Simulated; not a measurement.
# Bi2Mn4O8Li2, PBEsol: a self-consistent calculation at fixed positions

Program: an electronic-structure code (development build), plane waves with its own PAW datasets. The cell is a known structure type with other elements put in, at an estimated volume. It was generated, and needn't be a real material.

## Input

Lengths are in Å, energies in eV and positions fractional. Keys for the starting density, mixing and convergence are left out.

```yaml
crystal:
  lattice:
    - [6.935075, 0.0, 0.0]
    - [0.0, 6.935075, 0.0]
    - [0.0, 0.0, 4.370936]
  atoms:
    - { symbol: Bi, position: [0.25, 0.25, 0.4956] }
    - { symbol: Bi, position: [0.75, 0.75, 0.5044] }
    - { symbol: Mn, position: [0.0, 0.0, 0.0], spin: 4.5 }
    - { symbol: Mn, position: [0.5, 0.0, 0.0], spin: -4.5 }
    - { symbol: Mn, position: [0.5, 0.5, 0.0], spin: 4.5 }
    - { symbol: Mn, position: [0.0, 0.5, 0.0], spin: -4.5 }
    - { symbol: O, position: [0.25, 0.9778, 0.235] }
    - { symbol: O, position: [0.5222, 0.25, 0.235] }
    - { symbol: O, position: [0.25, 0.5222, 0.235] }
    - { symbol: O, position: [0.9778, 0.25, 0.235] }
    - { symbol: O, position: [0.75, 0.0222, 0.765] }
    - { symbol: O, position: [0.0222, 0.75, 0.765] }
    - { symbol: O, position: [0.75, 0.4778, 0.765] }
    - { symbol: O, position: [0.4778, 0.75, 0.765] }
    - { symbol: Li, position: [0.75, 0.25, 0.5] }
    - { symbol: Li, position: [0.25, 0.75, 0.5] }
kpoints:
  mp_grid: { grid: [3, 3, 4], shift: [0.5, 0.5, 0.5] }
magnetization:
  spin_polarized: true
scf:
  occupations: { method: fermi_dirac }
hamiltonian:
  pseudopotentials: { kind: paw }
  xc: pbesol
basis:
  ecutwfc: 420
```

## Result

- Free energy: -44853.4075 eV per cell, -2803.3380 eV per atom (its zero depends on the PAW datasets)
- Energy extrapolated to zero smearing: -44853.2934 eV per cell
- Valence electrons: 144
- k-points at the start of the run: 8
- Spin: collinear
- Total spin moment of the cell: about 0.0 μB

Electrons near each atom are the smooth valence density's integral over a sphere (radii in Å: Bi 1.40, Mn 1.40, O 0.95, Li 1.40). The spheres may overlap, only waves up to 11 Å⁻¹ are summed, and the values aren't ionic charges. The spin moments are the program's own, from other spheres that don't overlap.

| Atom | Electrons | Spin moment, μB |
|---|---|---|
| Bi 1 | 12.90 | 0.00 |
| Bi 2 | 12.90 | 0.00 |
| Mn 3 | 14.55 | 3.07 |
| Mn 4 | 14.55 | -3.07 |
| Mn 5 | 14.55 | 3.07 |
| Mn 6 | 14.55 | -3.07 |
| O 7 | 5.65 | 0.00 |
| O 8 | 5.65 | 0.00 |
| O 9 | 5.65 | 0.00 |
| O 10 | 5.65 | 0.00 |
| O 11 | 5.65 | 0.00 |
| O 12 | 5.65 | 0.00 |
| O 13 | 5.65 | 0.00 |
| O 14 | 5.65 | 0.00 |
| Li 15 | 3.68 | 0.00 |
| Li 16 | 3.68 | 0.00 |

Long-wave Fourier components of the smooth valence density, as its integral over the cell times exp(-iG·r), in electrons:

| h k l | d, Å | Re | Im |
|---|---|---|---|
| 1 1 0 | 4.904 | -11.7 | 0.00 |
| 1 -1 0 | 4.904 | 11.7 | 0.00 |
| 0 0 1 | 4.371 | 27.2 | 0.00 |
| 0 1 1 | 3.698 | -17.4 | 0.00 |
| 0 1 -1 | 3.698 | 17.4 | 0.00 |
| 1 0 1 | 3.698 | -17.4 | 0.00 |
| 1 0 -1 | 3.698 | 17.4 | 0.00 |
| 0 2 0 | 3.467 | 21.6 | 0.00 |
| 2 0 0 | 3.467 | 21.6 | 0.00 |
| 1 1 1 | 3.263 | 13.5 | 0.00 |
| 1 1 -1 | 3.263 | 13.5 | 0.00 |
| 1 -1 1 | 3.263 | -13.5 | 0.00 |
| 1 -1 -1 | 3.263 | -13.5 | 0.00 |
| 0 2 1 | 2.716 | 56.3 | 0.00 |

This state isn't known to be the ground state.
